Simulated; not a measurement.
# H6Gd2O6, RPBE: a self-consistent calculation at fixed positions

Program: an electronic-structure code (development build), plane waves with its own PAW datasets. The cell is a known structure type with other elements put in, at an estimated volume. It was generated, and needn't be a real material.

## Input

Lengths are in Å, energies in eV and positions fractional. Keys for the starting density, mixing and convergence are left out.

```yaml
crystal:
  lattice:
    - [6.327371, 0.0, 0.0]
    - [-3.163686, 5.479667, 0.0]
    - [0.0, 0.0, 3.574666]
  atoms:
    - { symbol: H, position: [0.23, 0.14, 0.25] }
    - { symbol: H, position: [0.09, 0.23, 0.75] }
    - { symbol: H, position: [0.86, 0.09, 0.25] }
    - { symbol: H, position: [0.77, 0.86, 0.75] }
    - { symbol: H, position: [0.91, 0.77, 0.25] }
    - { symbol: H, position: [0.14, 0.91, 0.75] }
    - { symbol: Gd, position: [0.33333, 0.66667, 0.25] }
    - { symbol: Gd, position: [0.66666, 0.33333, 0.75] }
    - { symbol: O, position: [0.3945, 0.3101, 0.25] }
    - { symbol: O, position: [0.0844, 0.3945, 0.75] }
    - { symbol: O, position: [0.6899, 0.0844, 0.25] }
    - { symbol: O, position: [0.6055, 0.6899, 0.75] }
    - { symbol: O, position: [0.9156, 0.6055, 0.25] }
    - { symbol: O, position: [0.3101, 0.9156, 0.75] }
kpoints:
  mp_grid: { grid: [4, 4, 5], shift: [0.0, 0.0, 0.5] }
magnetization:
  spin_polarized: false
scf:
  occupations: { method: fermi_dirac }
  lower_state_search: "off"
hamiltonian:
  pseudopotentials: { kind: paw }
  xc: rpbe
basis:
  ecutwfc: 420
```

## Result

- Free energy: -22191.4039 eV per cell, -1585.1003 eV per atom (its zero depends on the PAW datasets)
- Energy extrapolated to zero smearing: -22190.6901 eV per cell
- Valence electrons: 78
- k-points at the start of the run: 12
- Spin: not polarised

Electrons near each atom are the smooth valence density's integral over a sphere (radii in Å: H 0.66, Gd 1.40, O 0.95). The spheres may overlap, only waves up to 11 Å⁻¹ are summed, and the values aren't ionic charges.

| Atom | Electrons |
|---|---|
| H 1 | 0.87 |
| H 2 | 0.87 |
| H 3 | 0.87 |
| H 4 | 0.87 |
| H 5 | 0.87 |
| H 6 | 0.87 |
| Gd 7 | 15.76 |
| Gd 8 | 15.76 |
| O 9 | 5.77 |
| O 10 | 5.77 |
| O 11 | 5.77 |
| O 12 | 5.77 |
| O 13 | 5.77 |
| O 14 | 5.77 |

Long-wave Fourier components of the smooth valence density, as its integral over the cell times exp(-iG·r), in electrons:

| h k l | d, Å | Re | Im |
|---|---|---|---|
| 1 -1 0 | 5.480 | -15.7 | 0.00 |
| 0 1 0 | 5.480 | -15.7 | 0.00 |
| 1 0 0 | 5.480 | -15.7 | 0.00 |
| 1 -2 0 | 3.164 | 11.1 | 0.00 |
| 2 -1 0 | 3.164 | 11.1 | 0.00 |
| 1 1 0 | 3.164 | 11.1 | 0.00 |
| 1 -1 1 | 2.994 | 10.4 | 0.00 |
| 1 -1 -1 | 2.994 | -10.4 | 0.00 |
| 0 1 1 | 2.994 | 10.4 | 0.00 |
| 0 1 -1 | 2.994 | -10.4 | 0.00 |
| 1 0 1 | 2.994 | -10.4 | 0.00 |
| 1 0 -1 | 2.994 | 10.4 | 0.00 |
| 2 -2 0 | 2.740 | -10.6 | 0.00 |
| 0 2 0 | 2.740 | -10.6 | 0.00 |

This state isn't known to be the ground state.
